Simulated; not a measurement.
# NiAgK2F6, r2SCAN +U: a self-consistent calculation at fixed positions

Program: an electronic-structure code (development build), plane waves with its own PAW datasets. The cell is a known structure type with other elements put in, at an estimated volume. It was generated, and needn't be a real material.

## Input

Lengths are in Å, energies in eV and positions fractional. Keys for the starting density, mixing and convergence are left out.

```yaml
crystal:
  lattice:
    - [0.0, 4.19741443, 4.19741443]
    - [4.19741443, 0.0, 4.19741443]
    - [4.19741443, 4.19741443, 0.0]
  atoms:
    - { symbol: Ni, position: [0.0, 0.0, 0.0], spin: 3.0 }
    - { symbol: Ag, position: [0.5, 0.5, 0.5] }
    - { symbol: K, position: [0.25, 0.25, 0.25] }
    - { symbol: K, position: [0.75, 0.75, 0.75] }
    - { symbol: F, position: [0.777551816, 0.222448184, 0.222448184] }
    - { symbol: F, position: [0.222448184, 0.777551816, 0.777551816] }
    - { symbol: F, position: [0.222448184, 0.777551816, 0.222448184] }
    - { symbol: F, position: [0.777551816, 0.222448184, 0.777551816] }
    - { symbol: F, position: [0.222448184, 0.222448184, 0.777551816] }
    - { symbol: F, position: [0.777551816, 0.777551816, 0.222448184] }
kpoints:
  mp_grid: { grid: [4, 4, 4], shift: [0.0, 0.0, 0.0] }
magnetization:
  spin_polarized: true
scf:
  occupations: { method: fermi_dirac, width: 0.033 }
hamiltonian:
  pseudopotentials: { kind: paw }
  xc: r2scan
  hubbard:
    projectors: all-electron-ortho-atomic
    sites: [{ species: Ni, l: d, u_eff: 4.44 }]
basis:
  ecutwfc: 500
```

## Result

- Free energy: -21397.4879 eV per cell, -2139.7488 eV per atom (its zero depends on the PAW datasets)
- Energy extrapolated to zero smearing: -21397.4859 eV per cell
- Valence electrons: 97
- k-points at the start of the run: 36 (the crystal's symmetry wasn't imposed)
- Spin: collinear
- Total spin moment of the cell: about 1.0 μB

Electrons near each atom are the smooth valence density's integral over a sphere (radii in Å: Ni 1.38, Ag 1.40, K 1.40, F 0.96). The spheres may overlap, only waves up to 11 Å⁻¹ are summed, and the values aren't ionic charges. The spin moments are the program's own, from other spheres that don't overlap.

| Atom | Electrons | Spin moment, μB |
|---|---|---|
| Ni 1 | 18.70 | 1.46 |
| Ag 2 | 17.75 | -0.32 |
| K 3 | 7.78 | 0.00 |
| K 4 | 7.78 | 0.00 |
| F 5 | 6.74 | -0.04 |
| F 6 | 6.74 | -0.04 |
| F 7 | 6.74 | -0.04 |
| F 8 | 6.74 | -0.04 |
| F 9 | 6.74 | -0.04 |
| F 10 | 6.74 | -0.04 |

Eigenvalues of the Hubbard occupation matrices (spin up; spin down):

- Ni 1 3d: 0.90 0.90 1.00 1.00 1.00; 0.14 0.14 1.00 1.00 1.00

Long-wave Fourier components of the smooth valence density, as its integral over the cell times exp(-iG·r), in electrons:

| h k l | d, Å | Re | Im |
|---|---|---|---|
| 0 0 1 | 4.847 | 6.49 | 0.00 |
| 0 1 0 | 4.847 | 6.49 | 0.00 |
| 1 0 0 | 4.847 | 6.49 | 0.00 |
| 1 1 1 | 4.847 | 6.49 | 0.00 |
| 0 1 1 | 4.197 | 30.6 | 0.00 |
| 1 0 1 | 4.197 | 30.6 | 0.00 |
| 1 1 0 | 4.197 | 30.6 | 0.00 |
| 0 1 -1 | 2.968 | 26.1 | 0.00 |
| 1 0 -1 | 2.968 | 26.1 | 0.00 |
| 1 1 2 | 2.968 | 26.1 | 0.00 |
| 1 2 1 | 2.968 | 26.1 | 0.00 |
| 1 -1 0 | 2.968 | 26.1 | 0.00 |
| 2 1 1 | 2.968 | 26.1 | 0.00 |
| 0 1 2 | 2.531 | -0.31 | 0.00 |

This state isn't known to be the ground state.
